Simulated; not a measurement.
# Cu4Sn4Er3, r2SCAN: a self-consistent calculation at fixed positions

Program: an electronic-structure code (development build), plane waves with its own PAW datasets. The cell is a known structure type with other elements put in, at an estimated volume. It was generated, and needn't be a real material.

## Input

Lengths are in Å, energies in eV and positions fractional. Keys for the starting density, mixing and convergence are left out.

```yaml
crystal:
  lattice:
    - [0.0, 0.0, 4.41578]
    - [0.0, -7.023944, 0.0]
    - [7.331806, 3.511972, -2.20789]
  atoms:
    - { symbol: Cu, position: [0.3282, 0.1402, 0.6564] }
    - { symbol: Cu, position: [0.6718, 0.8598, 0.3436] }
    - { symbol: Cu, position: [0.3282, 0.5162, 0.6564] }
    - { symbol: Cu, position: [0.6718, 0.4838, 0.3436] }
    - { symbol: Sn, position: [0.5, 0.809, 0.0] }
    - { symbol: Sn, position: [0.5, 0.191, 0.0] }
    - { symbol: Sn, position: [0.212, 0.712, 0.424] }
    - { symbol: Sn, position: [0.788, 0.288, 0.576] }
    - { symbol: Er, position: [0.0, 0.5, 0.0] }
    - { symbol: Er, position: [0.133, 0.133, 0.266] }
    - { symbol: Er, position: [0.867, 0.867, 0.734] }
kpoints:
  mp_grid: { grid: [4, 3, 3], shift: [0.0, 0.0, 0.5] }
magnetization:
  spin_polarized: false
scf:
  occupations: { method: fermi_dirac }
hamiltonian:
  pseudopotentials: { kind: paw }
  xc: r2scan
basis:
  ecutwfc: 500
```

## Result

- Free energy: -86974.7868 eV per cell, -7906.7988 eV per atom (its zero depends on the PAW datasets)
- Energy extrapolated to zero smearing: -86974.1789 eV per cell
- Valence electrons: 198
- k-points at the start of the run: 19 (the crystal's symmetry wasn't imposed)
- Spin: not polarised

Electrons near each atom are the smooth valence density's integral over a sphere (radii in Å: Cu 1.40, Sn 1.40, Er 1.40). The spheres may overlap, only waves up to 11 Å⁻¹ are summed, and the values aren't ionic charges.

| Atom | Electrons |
|---|---|
| Cu 1 | 18.59 |
| Cu 2 | 18.59 |
| Cu 3 | 18.59 |
| Cu 4 | 18.59 |
| Sn 5 | 12.54 |
| Sn 6 | 12.54 |
| Sn 7 | 12.47 |
| Sn 8 | 12.47 |
| Er 9 | 19.96 |
| Er 10 | 20.01 |
| Er 11 | 20.01 |

Long-wave Fourier components of the smooth valence density, as its integral over the cell times exp(-iG·r), in electrons:

| h k l | d, Å | Re | Im |
|---|---|---|---|
| 0 0 1 | 7.332 | -21.2 | 0.00 |
| 0 1 0 | 6.335 | -2.98 | 0.00 |
| 0 1 -1 | 6.335 | -2.97 | 0.00 |
| 1 0 0 | 4.228 | -6.41 | 0.00 |
| 1 0 -1 | 4.228 | -6.41 | 0.00 |
| 0 1 1 | 4.012 | 0.87 | 0.00 |
| 0 1 -2 | 4.012 | 0.87 | 0.00 |
| 1 1 -1 | 3.738 | 14.2 | 0.00 |
| 1 -1 0 | 3.738 | 14.2 | 0.00 |
| 0 0 2 | 3.666 | -9.75 | 0.00 |
| 0 2 -1 | 3.512 | 8.24 | 0.00 |
| 1 1 0 | 3.330 | -22.0 | 0.00 |
| 1 1 -2 | 3.330 | -22.0 | 0.00 |
| 1 -1 1 | 3.330 | -22.0 | 0.00 |

This state isn't known to be the ground state.
